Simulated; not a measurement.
# B4Er2Co4, PBE +U: a self-consistent calculation at fixed positions

Program: an electronic-structure code (development build), plane waves with its own PAW datasets. The cell matches entry 1510992 of the Crystallography Open Database, at 1.017 times its volume per atom.

## Input

Lengths are in Å, energies in eV and positions fractional. Keys for the starting density, mixing and convergence are left out.

```yaml
crystal:
  lattice:
    - [-1.78244666, 1.78244666, 4.60620419]
    - [3.56489332, -3.56489332, 9.21240837]
    - [1.78244666, 1.78244666, -4.60620419]
  atoms:
    - { symbol: B, position: [0.375, 0.1875, 0.0] }
    - { symbol: B, position: [0.375, 0.6875, 0.0] }
    - { symbol: B, position: [0.625, 0.3125, 0.0] }
    - { symbol: B, position: [0.625, 0.8125, 0.0] }
    - { symbol: Er, position: [0.0, 0.0, 0.0], spin: 2.1 }
    - { symbol: Er, position: [0.0, 0.5, 0.0], spin: 2.1 }
    - { symbol: Co, position: [0.75, 0.125, 0.5], spin: 2.1 }
    - { symbol: Co, position: [0.75, 0.625, 0.5], spin: 2.1 }
    - { symbol: Co, position: [0.25, 0.375, 0.5], spin: 2.1 }
    - { symbol: Co, position: [0.25, 0.875, 0.5], spin: 2.1 }
  symmetry: { detect: false, time_reversal: true }
kpoints:
  mp_grid: { grid: [5, 3, 7], shift: [0.0, 0.5, 0.5] }
magnetization:
  spin_polarized: true
scf:
  occupations: { method: fermi_dirac, width: 0.0247 }
hamiltonian:
  pseudopotentials: { kind: paw }
  xc: pbe
  hubbard:
    projectors: all-electron-ortho-atomic
    sites:
      - { species: Co, l: d, u: 4.84, j: 0.9 }
      - { species: Er, l: f, u: 4.81, j: 0.64 }
basis:
  ecutwfc: 420
```

## Result

- Free energy: -45296.0441 eV per cell, -4529.6044 eV per atom (its zero depends on the PAW datasets)
- Energy extrapolated to zero smearing: -45296.0390 eV per cell
- Valence electrons: 124
- k-points at the start of the run: 53
- Spin: collinear
- Total spin moment of the cell: about 6.2 μB

Electrons near each atom are the smooth valence density's integral over a sphere (radii in Å: B 1.15, Er 1.40, Co 1.39). The spheres may overlap, only waves up to 11 Å⁻¹ are summed, and the values aren't ionic charges. The spin moments are the program's own, from other spheres that don't overlap.

| Atom | Electrons | Spin moment, μB |
|---|---|---|
| B 1 | 2.86 | 0.00 |
| B 2 | 2.86 | 0.00 |
| B 3 | 2.86 | 0.00 |
| B 4 | 2.86 | 0.00 |
| Er 5 | 19.92 | 3.02 |
| Er 6 | 19.92 | 3.02 |
| Co 7 | 17.17 | -1.52 |
| Co 8 | 17.17 | -1.52 |
| Co 9 | 17.17 | 1.53 |
| Co 10 | 17.17 | 1.53 |

Long-wave Fourier components of the smooth valence density, as its integral over the cell times exp(-iG·r), in electrons:

| h k l | d, Å | Re | Im |
|---|---|---|---|
| 1 2 -1 | 4.606 | -23.4 | 0.00 |
| 1 0 -1 | 3.325 | 26.2 | 0.00 |
| 0 2 -1 | 3.325 | 26.2 | 0.00 |
| 1 0 0 | 3.325 | 26.2 | 0.00 |
| 0 2 0 | 3.325 | 26.2 | 0.00 |
| 0 0 1 | 2.521 | -16.3 | 0.00 |
| 1 -2 0 | 2.521 | -16.3 | 0.00 |
| 2 2 -2 | 2.327 | 25.8 | 0.00 |
| 1 4 -2 | 2.327 | 25.8 | 0.00 |
| 2 2 -1 | 2.327 | 25.8 | 0.00 |
| 1 4 -1 | 2.327 | 25.8 | 0.00 |
| 2 4 -2 | 2.303 | 62.7 | 0.00 |
| 1 2 -2 | 2.211 | 63.8 | 0.00 |
| 2 0 -1 | 2.211 | 63.8 | 0.00 |

This state isn't known to be the ground state. An open f shell has many self-consistent states, and a run often ends in a higher one.
